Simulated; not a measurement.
# K2, a composed functional: a self-consistent calculation at fixed positions

Program: an electronic-structure code (development build), plane waves with its own PAW datasets. The system is an isolated atom, molecule or cluster in a periodic box.

## Input

Lengths are in Å, energies in eV and positions fractional. Keys for the starting density, mixing and convergence are left out.

```yaml
crystal:
  lattice:
    - [11.463128, 0.0, 0.0]
    - [0.0, 12.12633, 0.0]
    - [0.0, 0.0, 13.68978]
  atoms:
    - { symbol: K, position: [0.180853, 0.386447, 0.067322] }
    - { symbol: K, position: [0.345594, 0.303917, 0.791903] }
kpoints:
  mp_grid: { grid: [1, 1, 1], shift: [0.0, 0.0, 0.0] }
magnetization:
  spin_polarized: false
scf:
  occupations: { method: methfessel_paxton, width: 0.0151 }
  lower_state_search: "off"
hamiltonian:
  pseudopotentials: { kind: paw }
  xc: { exchange: { b88: 0.84, rpbe: 0.16 }, correlation: lda }
basis:
  ecutwfc: 420
```

## Result

- Free energy: -3124.9005 eV per cell, -1562.4502 eV per atom (its zero depends on the PAW datasets)
- Energy extrapolated to zero smearing: -3124.9005 eV per cell
- Valence electrons: 18
- k-points at the start of the run: 1
- Spin: not polarised

Electrons near each atom are the smooth valence density's integral over a sphere (radii in Å: K 1.40). The spheres may overlap, only waves up to 11 Å⁻¹ are summed, and the values aren't ionic charges.

| Atom | Electrons |
|---|---|
| K 1 | 7.79 |
| K 2 | 7.79 |

Long-wave Fourier components of the smooth valence density, as its integral over the cell times exp(-iG·r), in electrons:

| h k l | d, Å | Re | Im |
|---|---|---|---|
| 0 0 1 | 13.690 | 10.2 | 4.84 |
| 0 1 0 | 12.126 | -9.25 | -13.6 |
| 1 0 0 | 11.463 | -1.22 | -14.7 |
| 0 1 1 | 9.077 | -1.12 | -7.16 |
| 0 1 -1 | 9.077 | -11.6 | -6.81 |
| 1 0 1 | 8.789 | 5.36 | -14.3 |
| 1 0 -1 | 8.789 | -1.66 | -2.87 |
| 1 1 0 | 8.330 | -12.1 | 9.77 |
| 1 -1 0 | 8.330 | 10.0 | 5.69 |
| 1 1 1 | 7.116 | -12.4 | 3.02 |
| 1 1 -1 | 7.116 | -2.96 | 6.17 |
| 1 -1 1 | 7.116 | 8.88 | 12.6 |
| 1 -1 -1 | 7.116 | -0.81 | -0.06 |
| 0 0 2 | 6.845 | -1.35 | -1.65 |

This state isn't known to be the ground state.
